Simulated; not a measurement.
# SnMn3N, r2SCAN: a self-consistent calculation at fixed positions

Program: an electronic-structure code (development build), plane waves with its own PAW datasets. The cell is strained, with displaced atoms. It was generated, and needn't be a real material.

## Input

Lengths are in Å, energies in eV and positions fractional. Keys for the starting density, mixing and convergence are left out.

```yaml
crystal:
  lattice:
    - [4.047052, 0.015173, -0.032632]
    - [0.015173, 4.093237, 0.012957]
    - [-0.032632, 0.012957, 3.994692]
  atoms:
    - { symbol: Sn, position: [0.048599, 0.023056, 0.006543] }
    - { symbol: Mn, position: [0.978397, 0.528894, 0.583755] }
    - { symbol: Mn, position: [0.519191, 0.005597, 0.462933] }
    - { symbol: Mn, position: [0.480634, 0.454631, 0.011956] }
    - { symbol: "N", position: [0.443299, 0.533782, 0.557062] }
kpoints:
  mp_grid: { grid: [5, 5, 5], shift: [0.0, 0.0, 0.0] }
magnetization:
  spin_polarized: false
scf:
  occupations: { method: fermi_dirac }
  lower_state_search: "off"
hamiltonian:
  pseudopotentials: { kind: paw }
  xc: r2scan
basis:
  ecutwfc: 500
```

## Result

- Free energy: -18132.8567 eV per cell, -3626.5713 eV per atom (its zero depends on the PAW datasets)
- Energy extrapolated to zero smearing: -18132.7378 eV per cell
- Valence electrons: 64
- k-points at the start of the run: 63
- Spin: not polarised

Electrons near each atom are the smooth valence density's integral over a sphere (radii in Å: Sn 1.40, Mn 1.40, N 1.02). The spheres may overlap, only waves up to 11 Å⁻¹ are summed, and the values aren't ionic charges.

| Atom | Electrons |
|---|---|
| Sn 1 | 12.47 |
| Mn 2 | 14.88 |
| Mn 3 | 14.71 |
| Mn 4 | 15.00 |
| N 5 | 5.03 |

Long-wave Fourier components of the smooth valence density, as its integral over the cell times exp(-iG·r), in electrons:

| h k l | d, Å | Re | Im |
|---|---|---|---|
| 0 1 0 | 4.093 | -5.28 | -2.30 |
| 1 0 0 | 4.047 | -6.07 | -2.80 |
| 0 0 1 | 3.994 | -3.73 | 3.35 |
| 1 1 0 | 2.889 | -0.65 | 3.17 |
| 0 1 1 | 2.868 | -1.82 | -14.0 |
| 1 -1 0 | 2.867 | 0.67 | -3.47 |
| 1 0 -1 | 2.866 | 1.53 | -11.7 |
| 0 1 -1 | 2.849 | 1.18 | 2.22 |
| 1 0 1 | 2.820 | 1.06 | 1.89 |
| 1 1 -1 | 2.349 | 26.9 | 0.95 |
| 1 -1 -1 | 2.347 | 27.4 | 0.07 |
| 1 1 1 | 2.333 | 27.0 | -3.57 |
| 1 -1 1 | 2.312 | 28.8 | -4.35 |
| 0 2 0 | 2.046 | 28.3 | -1.56 |

This state isn't known to be the ground state.
